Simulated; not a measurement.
# Ba3In2Br2O5, a composed functional: a self-consistent calculation at fixed positions

Program: an electronic-structure code (development build), plane waves with its own PAW datasets. The cell is strained, with displaced atoms. It was generated, and needn't be a real material.

## Input

Lengths are in Å, energies in eV and positions fractional. Keys for the starting density, mixing and convergence are left out.

```yaml
crystal:
  lattice:
    - [-0.061678, 4.2456, 0.012576]
    - [4.282908, -0.061678, 0.036481]
    - [1.999769, 2.053749, -12.831244]
  atoms:
    - { symbol: Ba, position: [0.492708, 0.501683, 0.001636] }
    - { symbol: Ba, position: [0.313012, 0.343132, 0.310813] }
    - { symbol: Ba, position: [0.658372, 0.666206, 0.689403] }
    - { symbol: In, position: [0.069644, 0.076333, 0.844619] }
    - { symbol: In, position: [0.928033, 0.906404, 0.156779] }
    - { symbol: Br, position: [0.201546, 0.194886, 0.593192] }
    - { symbol: Br, position: [0.78178, 0.798748, 0.403623] }
    - { symbol: O, position: [0.590836, 0.077257, 0.821327] }
    - { symbol: O, position: [0.10234, 0.593576, 0.820583] }
    - { symbol: O, position: [0.4326, 0.91825, 0.178409] }
    - { symbol: O, position: [0.905296, 0.418535, 0.175191] }
    - { symbol: O, position: [0.008614, 0.016388, 0.996917] }
kpoints:
  mp_grid: { grid: [4, 4, 2], shift: [0.0, 0.5, 0.5] }
magnetization:
  spin_polarized: false
scf:
  occupations: { method: fermi_dirac, width: 0.0833 }
  lower_state_search: "off"
hamiltonian:
  pseudopotentials: { kind: paw }
  xc:
    exchange: { pbe: { weight: 1.0, kappa: 1.295, mu: 0.2754 } }
    correlation: pbe
basis:
  ecutwfc: 420
```

## Result

- Free energy: -37866.6442 eV per cell, -3155.5537 eV per atom (its zero depends on the PAW datasets)
- Energy extrapolated to zero smearing: -37866.6442 eV per cell
- Valence electrons: 100
- k-points at the start of the run: 16
- Spin: not polarised

Electrons near each atom are the smooth valence density's integral over a sphere (radii in Å: Ba 1.40, In 1.40, Br 1.40, O 0.95). The spheres may overlap, only waves up to 11 Å⁻¹ are summed, and the values aren't ionic charges.

| Atom | Electrons |
|---|---|
| Ba 1 | 7.34 |
| Ba 2 | 7.43 |
| Ba 3 | 7.43 |
| In 4 | 11.80 |
| In 5 | 11.72 |
| Br 6 | 6.18 |
| Br 7 | 6.19 |
| O 8 | 5.68 |
| O 9 | 5.67 |
| O 10 | 5.68 |
| O 11 | 5.68 |
| O 12 | 5.76 |

Long-wave Fourier components of the smooth valence density, as its integral over the cell times exp(-iG·r), in electrons:

| h k l | d, Å | Re | Im |
|---|---|---|---|
| 0 0 1 | 12.854 | 21.6 | -0.05 |
| 0 0 2 | 6.427 | -16.1 | 0.04 |
| 0 0 3 | 4.285 | -16.5 | -0.01 |
| 0 1 0 | 4.235 | 13.4 | 1.10 |
| 0 1 1 | 4.211 | 12.3 | 1.14 |
| 1 0 0 | 4.192 | 13.3 | -0.29 |
| 1 0 1 | 4.183 | 12.7 | -0.24 |
| 0 1 -1 | 3.857 | 4.87 | -0.99 |
| 1 0 -1 | 3.813 | 5.31 | 0.02 |
| 0 1 2 | 3.804 | 5.45 | -0.67 |
| 1 0 2 | 3.794 | 5.37 | 0.00 |
| 0 1 -2 | 3.318 | -6.81 | -2.23 |
| 1 0 -2 | 3.283 | -6.90 | -1.11 |
| 1 0 3 | 3.263 | -5.24 | -0.24 |

This state isn't known to be the ground state.
